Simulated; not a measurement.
# PrO3Ba, LDA +U: a self-consistent calculation at fixed positions

Program: an electronic-structure code (development build), plane waves with its own PAW datasets. The cell is a known structure type with other elements put in, at an estimated volume. It was generated, and needn't be a real material.

## Input

Lengths are in Å, energies in eV and positions fractional. Keys for the starting density, mixing and convergence are left out.

```yaml
crystal:
  lattice:
    - [4.53643237, 0.0, 0.0]
    - [0.0, 4.53643237, 0.0]
    - [0.0, 0.0, 4.53643237]
  atoms:
    - { symbol: Pr, position: [0.0, 0.0, 0.0], spin: 1.0 }
    - { symbol: O, position: [0.5, 0.0, 0.0] }
    - { symbol: O, position: [0.0, 0.5, 0.0] }
    - { symbol: O, position: [0.0, 0.0, 0.5] }
    - { symbol: Ba, position: [0.5, 0.5, 0.5] }
kpoints:
  mp_grid: { grid: [4, 4, 4], shift: [0.0, 0.0, 0.0] }
magnetization:
  spin_polarized: true
scf:
  occupations: { method: fermi_dirac }
hamiltonian:
  pseudopotentials: { kind: paw }
  xc: lda
  hubbard:
    projectors: all-electron-ortho-atomic
    sites: [{ species: Pr, l: f, u_eff: 5.69 }]
basis:
  ecutwfc: 420
```

## Result

- Free energy: -14202.4531 eV per cell, -2840.4906 eV per atom (its zero depends on the PAW datasets)
- Energy extrapolated to zero smearing: -14202.4530 eV per cell
- Valence electrons: 41
- k-points at the start of the run: 10
- Spin: collinear
- Total spin moment of the cell: about 1.0 μB

Electrons near each atom are the smooth valence density's integral over a sphere (radii in Å: Pr 1.40, O 0.95, Ba 1.40). The spheres may overlap, only waves up to 11 Å⁻¹ are summed, and the values aren't ionic charges. The spin moments are the program's own, from other spheres that don't overlap.

| Atom | Electrons | Spin moment, μB |
|---|---|---|
| Pr 1 | 10.53 | 1.08 |
| O 2 | 5.59 | -0.06 |
| O 3 | 5.59 | -0.06 |
| O 4 | 5.59 | -0.06 |
| Ba 5 | 7.27 | 0.00 |

Eigenvalues of the Hubbard occupation matrices (spin up; spin down):

- Pr 1 4f: 0.03 0.03 0.03 0.13 0.13 0.13 1.00; 0.00 0.02 0.02 0.02 0.08 0.08 0.08

Long-wave Fourier components of the smooth valence density, as its integral over the cell times exp(-iG·r), in electrons:

| h k l | d, Å | Re | Im |
|---|---|---|---|
| 0 0 1 | 4.536 | 8.07 | 0.00 |
| 0 1 0 | 4.536 | 8.07 | 0.00 |
| 1 0 0 | 4.536 | 8.07 | 0.00 |
| 0 1 1 | 3.208 | 5.09 | 0.00 |
| 0 1 -1 | 3.208 | 5.09 | 0.00 |
| 1 0 1 | 3.208 | 5.09 | 0.00 |
| 1 0 -1 | 3.208 | 5.09 | 0.00 |
| 1 1 0 | 3.208 | 5.09 | 0.00 |
| 1 -1 0 | 3.208 | 5.09 | 0.00 |
| 1 1 1 | 2.619 | -10.4 | 0.00 |
| 1 1 -1 | 2.619 | -10.4 | 0.00 |
| 1 -1 1 | 2.619 | -10.4 | 0.00 |
| 1 -1 -1 | 2.619 | -10.4 | 0.00 |
| 0 0 2 | 2.268 | 15.5 | 0.00 |

This state isn't known to be the ground state. An open f shell has many self-consistent states, and a run often ends in a higher one.
